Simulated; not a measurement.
# PdSc, PBE: a self-consistent calculation at fixed positions

Program: an electronic-structure code (development build), plane waves with its own PAW datasets. The cell is a known structure type with other elements put in, at an estimated volume. It was generated, and needn't be a real material.

## Input

Lengths are in Å, energies in eV and positions fractional. Keys for the starting density, mixing and convergence are left out.

```yaml
crystal:
  lattice:
    - [3.251594, 0.0, 0.0]
    - [0.0, 3.251594, 0.0]
    - [0.0, 0.0, 3.251594]
  atoms:
    - { symbol: Pd, position: [0.0, 0.0, 0.0] }
    - { symbol: Sc, position: [0.5, 0.5, 0.5] }
kpoints:
  mp_grid: { grid: [6, 6, 6], shift: [0.0, 0.0, 0.0] }
magnetization:
  spin_polarized: false
scf:
  occupations: { method: fermi_dirac }
  lower_state_search: "off"
hamiltonian:
  pseudopotentials: { kind: paw }
  xc: pbe
basis:
  ecutwfc: 420
```

## Result

- Free energy: -9110.4820 eV per cell, -4555.2410 eV per atom (its zero depends on the PAW datasets)
- Energy extrapolated to zero smearing: -9110.4680 eV per cell
- Valence electrons: 29
- k-points at the start of the run: 20
- Spin: not polarised

Electrons near each atom are the smooth valence density's integral over a sphere (radii in Å: Pd 1.40, Sc 1.40). The spheres may overlap, only waves up to 11 Å⁻¹ are summed, and the values aren't ionic charges.

| Atom | Electrons |
|---|---|
| Pd 1 | 17.42 |
| Sc 2 | 9.65 |

Long-wave Fourier components of the smooth valence density, as its integral over the cell times exp(-iG·r), in electrons:

| h k l | d, Å | Re | Im |
|---|---|---|---|
| 0 0 1 | 3.252 | 5.66 | 0.00 |
| 0 1 0 | 3.252 | 5.66 | 0.00 |
| 1 0 0 | 3.252 | 5.66 | 0.00 |
| 0 1 1 | 2.299 | 13.7 | 0.00 |
| 0 1 -1 | 2.299 | 13.7 | 0.00 |
| 1 0 1 | 2.299 | 13.7 | 0.00 |
| 1 0 -1 | 2.299 | 13.7 | 0.00 |
| 1 1 0 | 2.299 | 13.7 | 0.00 |
| 1 -1 0 | 2.299 | 13.7 | 0.00 |
| 1 1 1 | 1.877 | 2.86 | 0.00 |
| 1 1 -1 | 1.877 | 2.86 | 0.00 |
| 1 -1 1 | 1.877 | 2.86 | 0.00 |
| 1 -1 -1 | 1.877 | 2.86 | 0.00 |
| 0 0 2 | 1.626 | 7.91 | 0.00 |

This state isn't known to be the ground state.
